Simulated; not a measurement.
# K4Br11W2, PBEsol: a self-consistent calculation at fixed positions

Program: an electronic-structure code (development build), plane waves with its own PAW datasets. The cell is a crystal's, with a point defect. It was generated, and needn't be a real material.

## Input

Lengths are in Å, energies in eV and positions fractional. Keys for the starting density, mixing and convergence are left out.

```yaml
crystal:
  lattice:
    - [-5.159979, 10.160809, 5.313357]
    - [4.970146, -0.139338, 5.402201]
    - [4.859177, 4.944188, -0.028369]
  atoms:
    - { symbol: K, position: [0.137872, 0.366707, 0.256957] }
    - { symbol: K, position: [0.628875, 0.908773, 0.238225] }
    - { symbol: K, position: [0.388536, 0.117776, 0.713655] }
    - { symbol: K, position: [0.878754, 0.608953, 0.752864] }
    - { symbol: Br, position: [0.383996, 0.63111, 0.241653] }
    - { symbol: Br, position: [0.865542, 0.129683, 0.229322] }
    - { symbol: Br, position: [0.1234, 0.925633, 0.252148] }
    - { symbol: Br, position: [0.615485, 0.422044, 0.216728] }
    - { symbol: Br, position: [0.117433, 0.862149, 0.757692] }
    - { symbol: Br, position: [0.627239, 0.385015, 0.739176] }
    - { symbol: Br, position: [0.388228, 0.620753, 0.772924] }
    - { symbol: Br, position: [0.896374, 0.109427, 0.782664] }
    - { symbol: Br, position: [0.12134, 0.379315, 0.768456] }
    - { symbol: Br, position: [0.630526, 0.859605, 0.741478] }
    - { symbol: Br, position: [0.356432, 0.128898, 0.234588] }
    - { symbol: W, position: [0.997708, 0.000527, 0.010146], spin: 1.0 }
    - { symbol: W, position: [0.486693, 0.50015, 0.0055], spin: 1.0 }
kpoints:
  mp_grid: { grid: [2, 3, 3], shift: [0.0, 0.0, 0.0] }
magnetization:
  spin_polarized: true
scf:
  occupations: { method: fermi_dirac, width: 0.0204 }
hamiltonian:
  pseudopotentials: { kind: paw }
  xc: pbesol
basis:
  ecutwfc: 420
```

## Result

- Free energy: -56691.2047 eV per cell, -3334.7767 eV per atom (its zero depends on the PAW datasets)
- Energy extrapolated to zero smearing: -56691.1965 eV per cell
- Valence electrons: 141
- k-points at the start of the run: 10
- Spin: collinear
- Total spin moment of the cell: about 5.0 μB

Electrons near each atom are the smooth valence density's integral over a sphere (radii in Å: K 1.40, Br 1.40, W 1.40). The spheres may overlap, only waves up to 11 Å⁻¹ are summed, and the values aren't ionic charges. The spin moments are the program's own, from other spheres that don't overlap.

| Atom | Electrons | Spin moment, μB |
|---|---|---|
| K 1 | 7.80 | 0.01 |
| K 2 | 7.79 | 0.01 |
| K 3 | 7.78 | 0.01 |
| K 4 | 7.78 | 0.01 |
| Br 5 | 6.24 | 0.04 |
| Br 6 | 6.21 | 0.04 |
| Br 7 | 6.15 | 0.04 |
| Br 8 | 6.23 | 0.03 |
| Br 9 | 6.12 | 0.03 |
| Br 10 | 6.11 | 0.01 |
| Br 11 | 6.42 | 0.04 |
| Br 12 | 6.44 | 0.04 |
| Br 13 | 6.05 | 0.01 |
| Br 14 | 6.08 | -0.01 |
| Br 15 | 6.07 | 0.01 |
| W 16 | 12.64 | 1.21 |
| W 17 | 12.74 | 0.98 |

Long-wave Fourier components of the smooth valence density, as its integral over the cell times exp(-iG·r), in electrons:

| h k l | d, Å | Re | Im |
|---|---|---|---|
| 1 0 0 | 11.937 | -4.82 | -5.49 |
| 0 1 0 | 6.468 | 4.41 | -4.91 |
| 1 0 1 | 6.059 | -4.13 | 5.26 |
| 1 -1 0 | 6.035 | 27.6 | 7.19 |
| 2 0 0 | 5.969 | 25.1 | -4.18 |
| 0 1 1 | 5.963 | -7.84 | -6.95 |
| 0 0 1 | 5.852 | 26.5 | 4.32 |
| 1 1 1 | 5.811 | 26.1 | -5.75 |
| 1 1 0 | 5.394 | 20.3 | -1.58 |
| 2 0 1 | 5.044 | 10.1 | 7.20 |
| 1 -1 -1 | 4.959 | 8.88 | 8.39 |
| 2 -1 0 | 4.711 | -3.24 | 0.21 |
| 2 1 1 | 4.707 | 3.35 | -0.48 |
| 1 0 -1 | 4.703 | 5.89 | -3.20 |

This state isn't known to be the ground state.
